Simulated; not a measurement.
# Fe2C2O6, a composed functional +U: a self-consistent calculation at fixed positions

Program: an electronic-structure code (development build), plane waves with its own PAW datasets. The cell matches entry 9015167 of the Crystallography Open Database, at 1.043 times its volume per atom.

## Input

Lengths are in Å, energies in eV and positions fractional. Keys for the starting density, mixing and convergence are left out.

```yaml
crystal:
  lattice:
    - [2.29169672, 1.32310874, 4.55398021]
    - [-2.29169672, 1.32310874, 4.55398021]
    - [0.0, -2.64622763, 4.55398021]
  atoms:
    - { symbol: Fe, position: [0.0, 0.0, 0.0] }
    - { symbol: Fe, position: [0.5, 0.5, 0.5] }
    - { symbol: C, position: [0.25, 0.25, 0.25] }
    - { symbol: C, position: [0.75, 0.75, 0.75] }
    - { symbol: O, position: [0.5279, 0.9721, 0.25] }
    - { symbol: O, position: [0.25, 0.5279, 0.9721] }
    - { symbol: O, position: [0.9721, 0.25, 0.5279] }
    - { symbol: O, position: [0.4721, 0.0279, 0.75] }
    - { symbol: O, position: [0.75, 0.4721, 0.0279] }
    - { symbol: O, position: [0.0279, 0.75, 0.4721] }
kpoints:
  mp_grid: { grid: [5, 5, 5], shift: [0.5, 0.5, 0.5] }
magnetization:
  spin_polarized: true
scf:
  occupations: { method: fermi_dirac }
hamiltonian:
  pseudopotentials: { kind: paw }
  xc:
    exchange: { pbe: { weight: 1.0, kappa: 0.654, mu: 0.1961 } }
    correlation: lyp
  hubbard:
    projectors: all-electron-ortho-atomic
    sites: [{ species: Fe, l: d, u_eff: 6.76 }]
basis:
  ecutwfc: 420
```

## Result

- Free energy: -12828.0489 eV per cell, -1282.8049 eV per atom (its zero depends on the PAW datasets)
- Energy extrapolated to zero smearing: -12828.0489 eV per cell
- Valence electrons: 76
- k-points at the start of the run: 63 (the crystal's symmetry wasn't imposed)
- Spin: collinear
- Total spin moment of the cell: about 0.0 μB

Electrons near each atom are the smooth valence density's integral over a sphere (radii in Å: Fe 1.40, C 1.06, O 0.95). The spheres may overlap, only waves up to 11 Å⁻¹ are summed, and the values aren't ionic charges. The spin moments are the program's own, from other spheres that don't overlap.

| Atom | Electrons | Spin moment, μB |
|---|---|---|
| Fe 1 | 15.90 | 3.39 |
| Fe 2 | 15.90 | -3.39 |
| C 3 | 6.13 | 0.00 |
| C 4 | 6.13 | 0.00 |
| O 5 | 6.08 | 0.00 |
| O 6 | 6.08 | 0.00 |
| O 7 | 6.08 | 0.00 |
| O 8 | 6.08 | 0.00 |
| O 9 | 6.08 | 0.00 |
| O 10 | 6.08 | 0.00 |

Long-wave Fourier components of the smooth valence density, as its integral over the cell times exp(-iG·r), in electrons:

| h k l | d, Å | Re | Im |
|---|---|---|---|
| 0 0 1 | 3.812 | 0.03 | 0.00 |
| 0 1 0 | 3.812 | -0.03 | 0.00 |
| 1 0 1 | 3.432 | 13.3 | 0.00 |
| 0 1 1 | 3.432 | 13.5 | 0.00 |
| 1 1 0 | 3.432 | 13.3 | 0.00 |
| 1 1 2 | 2.589 | 29.5 | 0.00 |
| 1 2 1 | 2.589 | 29.5 | 0.00 |
| 2 1 1 | 2.589 | 29.3 | 0.00 |
| 0 1 -1 | 2.292 | 12.3 | 0.00 |
| 1 0 -1 | 2.292 | 12.5 | 0.00 |
| 1 -1 0 | 2.292 | 12.5 | 0.00 |
| 2 2 2 | 2.277 | -5.28 | 0.00 |
| 2 1 2 | 2.251 | 0.06 | 0.00 |
| 2 2 1 | 2.251 | -0.06 | 0.00 |

This state isn't known to be the ground state.
